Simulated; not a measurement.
# CeCs2F6Ga, PBE: a self-consistent calculation at fixed positions

Program: an electronic-structure code (development build), plane waves with its own PAW datasets. The cell is a known structure type with other elements put in, at an estimated volume. It was generated, and needn't be a real material.

## Input

Lengths are in Å, energies in eV and positions fractional. Keys for the starting density, mixing and convergence are left out.

```yaml
crystal:
  lattice:
    - [3.191474, 5.527792, 0.0]
    - [-3.191474, 5.527792, 0.0]
    - [0.0, 0.0, 5.195019]
  atoms:
    - { symbol: Ce, position: [0.0, 0.0, 0.5] }
    - { symbol: Cs, position: [0.3333, 0.3333, 0.2699] }
    - { symbol: Cs, position: [0.6666, 0.6667, 0.7301] }
    - { symbol: F, position: [0.1388, 0.1392, 0.7618] }
    - { symbol: F, position: [0.722, 0.1388, 0.7618] }
    - { symbol: F, position: [0.1392, 0.722, 0.7618] }
    - { symbol: F, position: [0.278, 0.8608, 0.2382] }
    - { symbol: F, position: [0.8608, 0.8612, 0.2382] }
    - { symbol: F, position: [0.8612, 0.278, 0.2382] }
    - { symbol: Ga, position: [0.0, 0.0, 0.0] }
kpoints:
  mp_grid: { grid: [3, 3, 4], shift: [0.0, 0.0, 0.0] }
magnetization:
  spin_polarized: false
scf:
  occupations: { method: fermi_dirac }
  lower_state_search: "off"
hamiltonian:
  pseudopotentials: { kind: paw }
  xc: pbe
total_charge: -1
basis:
  ecutwfc: 420
```

## Result

- Free energy: -26541.5056 eV per cell, -2654.1506 eV per atom (its zero depends on the PAW datasets)
- Energy extrapolated to zero smearing: -26541.3282 eV per cell
- Valence electrons: 86
- k-points at the start of the run: 14
- Spin: not polarised

Electrons near each atom are the smooth valence density's integral over a sphere (radii in Å: Ce 1.40, Cs 1.40, F 0.96, Ga 1.40). The spheres may overlap, only waves up to 11 Å⁻¹ are summed, and the values aren't ionic charges.

| Atom | Electrons |
|---|---|
| Ce 1 | 10.55 |
| Cs 2 | 6.76 |
| Cs 3 | 6.76 |
| F 4 | 6.82 |
| F 5 | 6.82 |
| F 6 | 6.82 |
| F 7 | 6.82 |
| F 8 | 6.82 |
| F 9 | 6.82 |
| Ga 10 | 13.30 |

Long-wave Fourier components of the smooth valence density, as its integral over the cell times exp(-iG·r), in electrons:

| h k l | d, Å | Re | Im |
|---|---|---|---|
| 0 1 0 | 5.528 | 28.5 | 0.00 |
| 1 0 0 | 5.528 | 28.5 | 0.00 |
| 1 1 0 | 5.528 | 28.5 | 0.00 |
| 0 0 1 | 5.195 | 4.16 | 0.00 |
| 0 1 1 | 3.786 | 4.31 | 0.00 |
| 0 1 -1 | 3.786 | 5.97 | 0.00 |
| 1 0 1 | 3.786 | 4.31 | 0.00 |
| 1 0 -1 | 3.786 | 5.97 | 0.00 |
| 1 1 1 | 3.786 | 5.97 | 0.00 |
| 1 1 -1 | 3.786 | 4.31 | 0.00 |
| 1 2 0 | 3.192 | 13.1 | 0.06 |
| 1 -1 0 | 3.192 | 13.1 | 0.06 |
| 2 1 0 | 3.192 | 13.1 | -0.05 |
| 0 2 0 | 2.764 | -3.06 | 0.00 |

This state isn't known to be the ground state.
